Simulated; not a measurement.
# Cl8Ca2Ti3, a composed functional: a self-consistent calculation at fixed positions

Program: an electronic-structure code (development build), plane waves with its own PAW datasets. The cell is a known structure type with other elements put in, at an estimated volume. It was generated, and needn't be a real material.

## Input

Lengths are in Å, energies in eV and positions fractional. Keys for the starting density, mixing and convergence are left out.

```yaml
crystal:
  lattice:
    - [3.78203785, 6.55068241, 0.0]
    - [-3.78203785, 6.55068241, 0.0]
    - [0.0, -4.3671216, 6.68941215]
  atoms:
    - { symbol: Cl, position: [0.10064, 0.57897, 0.78025] }
    - { symbol: Cl, position: [0.10064, 0.10064, 0.78025] }
    - { symbol: Cl, position: [0.57897, 0.10064, 0.78025] }
    - { symbol: Cl, position: [0.89936, 0.42103, 0.21975] }
    - { symbol: Cl, position: [0.42103, 0.89936, 0.21975] }
    - { symbol: Cl, position: [0.89936, 0.89936, 0.21975] }
    - { symbol: Ca, position: [0.15772, 0.15772, 0.47316] }
    - { symbol: Ca, position: [0.84228, 0.84228, 0.52684] }
    - { symbol: Cl, position: [0.40525, 0.40525, 0.21575] }
    - { symbol: Cl, position: [0.59475, 0.59475, 0.78425] }
    - { symbol: Ti, position: [0.5, 0.5, 0.0] }
    - { symbol: Ti, position: [0.0, 0.5, 0.0] }
    - { symbol: Ti, position: [0.5, 0.0, 0.0] }
kpoints:
  mp_grid: { grid: [3, 3, 3], shift: [0.0, 0.0, 0.0] }
magnetization:
  spin_polarized: false
scf:
  occupations: { method: fermi_dirac }
  lower_state_search: "off"
hamiltonian:
  pseudopotentials: { kind: paw }
  xc: { exchange: { rpbe: 0.67, pbe: 0.33 }, correlation: pbe }
basis:
  ecutwfc: 420
```

## Result

- Free energy: -19821.0076 eV per cell, -1524.6929 eV per atom (its zero depends on the PAW datasets)
- Energy extrapolated to zero smearing: -19820.7541 eV per cell
- Valence electrons: 112
- k-points at the start of the run: 6
- Spin: not polarised

Electrons near each atom are the smooth valence density's integral over a sphere (radii in Å: Cl 1.28, Ca 1.40, Ti 1.40). The spheres may overlap, only waves up to 11 Å⁻¹ are summed, and the values aren't ionic charges.

| Atom | Electrons |
|---|---|
| Cl 1 | 6.28 |
| Cl 2 | 6.28 |
| Cl 3 | 6.28 |
| Cl 4 | 6.28 |
| Cl 5 | 6.28 |
| Cl 6 | 6.28 |
| Ca 7 | 8.35 |
| Ca 8 | 8.35 |
| Cl 9 | 6.25 |
| Cl 10 | 6.25 |
| Ti 11 | 10.72 |
| Ti 12 | 10.72 |
| Ti 13 | 10.72 |

Long-wave Fourier components of the smooth valence density, as its integral over the cell times exp(-iG·r), in electrons:

| h k l | d, Å | Re | Im |
|---|---|---|---|
| 0 0 1 | 6.689 | 24.8 | 0.00 |
| 1 0 0 | 6.227 | -2.58 | 0.00 |
| 0 1 0 | 6.227 | -2.58 | 0.00 |
| 1 1 -1 | 6.227 | -2.58 | 0.00 |
| 1 0 -1 | 5.485 | -18.4 | 0.00 |
| 0 1 -1 | 5.485 | -18.4 | 0.00 |
| 1 1 0 | 5.485 | -18.4 | 0.00 |
| 1 0 1 | 3.983 | -16.9 | 0.00 |
| 1 1 -2 | 3.983 | -16.9 | 0.00 |
| 0 1 1 | 3.983 | -16.9 | 0.00 |
| 1 -1 0 | 3.782 | 4.87 | 0.00 |
| 1 2 -1 | 3.782 | 4.87 | 0.00 |
| 2 1 -1 | 3.782 | 4.87 | 0.00 |
| 0 1 -2 | 3.422 | -4.63 | 0.00 |

This state isn't known to be the ground state.
